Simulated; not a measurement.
# O6Li2I2, a composed functional: a self-consistent calculation at fixed positions

Program: an electronic-structure code (development build), plane waves with its own PAW datasets. The cell is strained, with displaced atoms. It was generated, and needn't be a real material.

## Input

Lengths are in Å, energies in eV and positions fractional. Keys for the starting density, mixing and convergence are left out.

```yaml
crystal:
  lattice:
    - [5.786612, 0.039821, 0.077806]
    - [-2.85882, 4.746596, -0.029623]
    - [0.073431, 0.010113, 5.142575]
  atoms:
    - { symbol: O, position: [0.303324, 0.079974, 0.954062] }
    - { symbol: O, position: [0.231639, 0.331979, 0.41843] }
    - { symbol: O, position: [0.922599, 0.25506, 0.928787] }
    - { symbol: O, position: [0.656237, 0.900911, 0.387248] }
    - { symbol: O, position: [0.751816, 0.64628, 0.916566] }
    - { symbol: O, position: [0.06181, 0.738101, 0.420854] }
    - { symbol: Li, position: [0.019131, 0.008628, 0.664838] }
    - { symbol: Li, position: [0.9969, 0.009149, 0.18875] }
    - { symbol: I, position: [0.370978, 0.686881, 0.236863] }
    - { symbol: I, position: [0.694414, 0.368778, 0.743752] }
kpoints:
  mp_grid: { grid: [4, 4, 4], shift: [0.0, 0.5, 0.0] }
magnetization:
  spin_polarized: false
scf:
  occupations: { method: fermi_dirac }
  lower_state_search: "off"
hamiltonian:
  pseudopotentials: { kind: paw }
  xc: { exchange: rpbe, correlation: lda }
basis:
  ecutwfc: 420
```

## Result

- Free energy: -19034.9067 eV per cell, -1903.4907 eV per atom (its zero depends on the PAW datasets)
- Energy extrapolated to zero smearing: -19034.9066 eV per cell
- Valence electrons: 76
- k-points at the start of the run: 32
- Spin: not polarised

Electrons near each atom are the smooth valence density's integral over a sphere (radii in Å: O 0.95, Li 1.40, I 1.40). The spheres may overlap, only waves up to 11 Å⁻¹ are summed, and the values aren't ionic charges.

| Atom | Electrons |
|---|---|
| O 1 | 5.53 |
| O 2 | 5.68 |
| O 3 | 5.61 |
| O 4 | 5.93 |
| O 5 | 5.95 |
| O 6 | 5.57 |
| Li 7 | 3.16 |
| Li 8 | 3.46 |
| I 9 | 15.78 |
| I 10 | 15.76 |

Long-wave Fourier components of the smooth valence density, as the integral over the cell of the density times exp(-iG·r), in electrons:

| h k l | d, Å | Re | Im |
|---|---|---|---|
| 0 0 1 | 5.141 | 1.51 | -2.33 |
| 1 0 0 | 4.976 | -3.20 | 2.31 |
| 1 -1 0 | 4.915 | -2.12 | 0.06 |
| 0 1 0 | 4.766 | -6.66 | 2.17 |
| 1 0 1 | 3.622 | -22.0 | 8.21 |
| 1 -1 1 | 3.592 | 23.8 | -5.11 |
| 1 0 -1 | 3.530 | 20.1 | -0.74 |
| 1 -1 -1 | 3.515 | -23.8 | -3.71 |
| 0 1 1 | 3.502 | 21.7 | -9.70 |
| 0 1 -1 | 3.489 | -20.5 | 0.05 |
| 2 -1 0 | 2.892 | 12.7 | -6.58 |
| 1 1 0 | 2.802 | 9.41 | -9.31 |
| 1 -2 0 | 2.769 | 11.6 | 3.51 |
| 0 0 2 | 2.571 | -6.49 | 14.6 |

This state isn't known to be the ground state.
